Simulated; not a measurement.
# Mg2MoBr3, PBE with spin-orbit coupling: a self-consistent calculation at fixed positions

Program: an electronic-structure code (development build), plane waves with its own PAW datasets. The cell is a crystal's, with a point defect. It was generated, and needn't be a real material.

## Input

Lengths are in Å, energies in eV and positions fractional. Keys for the starting density, mixing and convergence are left out.

```yaml
crystal:
  lattice:
    - [5.434432, 3.196945, 0.060813]
    - [-1.804712, 3.185227, -0.018407]
    - [3.684653, 0.008511, 6.034455]
  atoms:
    - { symbol: Mg, position: [0.990945, 0.005653, 0.974453] }
    - { symbol: Mg, position: [0.434597, 0.55303, 0.019408] }
    - { symbol: Mo, position: [0.019694, 0.68443, 0.270454], spin: 2, spin_axis: [0.35459, -0.57249, -0.73927] }
    - { symbol: Br, position: [0.605198, 0.135417, 0.227138] }
    - { symbol: Br, position: [0.394031, 0.846327, 0.790126] }
    - { symbol: Br, position: [0.995369, 0.341257, 0.785723] }
kpoints:
  mp_grid: { grid: [3, 5, 3], shift: [0.0, 0.5, 0.0] }
magnetization:
  noncollinear: true
  spin_orbit: true
scf:
  occupations: { method: fermi_dirac, width: 0.0583 }
hamiltonian:
  pseudopotentials: { kind: paw_fr }
  xc: pbe
basis:
  ecutwfc: 420
```

## Result

- Free energy: -17151.5269 eV per cell, -2858.5878 eV per atom (its zero depends on the PAW datasets)
- Energy extrapolated to zero smearing: -17151.5157 eV per cell
- Valence electrons: 55
- k-points at the start of the run: 45
- Spin: spinor wavefunctions
- Total spin moment of the cell: about (-1.8, -1.5, -3.9) μB

Electrons near each atom are the smooth valence density's integral over a sphere (radii in Å: Mg 1.40, Mo 1.40, Br 1.40). The spheres may overlap, only waves up to 11 Å⁻¹ are summed, and the values aren't ionic charges. The spin moments are the program's own, under a smooth weight round each atom that overlaps its neighbours', so an atom can show some of a neighbour's spin and they needn't add up to the total.

| Atom | Electrons | Spin moment (x, y, z), μB |
|---|---|---|
| Mg 1 | 10.31 | -0.04, -0.03, -0.09 |
| Mg 2 | 9.37 | -0.06, -0.05, -0.12 |
| Mo 3 | 12.48 | -1.05, -0.85, -2.24 |
| Br 4 | 6.23 | -0.03, -0.02, -0.06 |
| Br 5 | 6.33 | -0.03, -0.02, -0.05 |
| Br 6 | 6.40 | -0.02, -0.01, -0.04 |

Long-wave Fourier components of the smooth valence density, as its integral over the cell times exp(-iG·r), in electrons:

| h k l | d, Å | Re | Im |
|---|---|---|---|
| 0 0 1 | 5.994 | 19.5 | -6.23 |
| 1 0 1 | 5.624 | 3.26 | -6.79 |
| 1 0 0 | 5.535 | 9.12 | -4.42 |
| 0 1 -1 | 3.511 | -4.52 | -2.48 |
| 0 1 0 | 3.491 | -0.63 | 7.46 |
| 1 0 2 | 3.405 | -5.04 | 5.47 |
| 1 0 -1 | 3.346 | -3.08 | 0.38 |
| 1 1 0 | 3.188 | 10.6 | 5.83 |
| 2 0 1 | 3.152 | 4.23 | 2.59 |
| 1 -1 1 | 3.143 | 0.92 | 10.2 |
| 0 0 2 | 2.997 | -1.82 | 4.15 |
| 1 1 1 | 2.816 | 27.8 | 0.35 |
| 1 1 -1 | 2.814 | -0.49 | -2.20 |
| 2 0 2 | 2.812 | 0.14 | 11.6 |

This state isn't known to be the ground state.
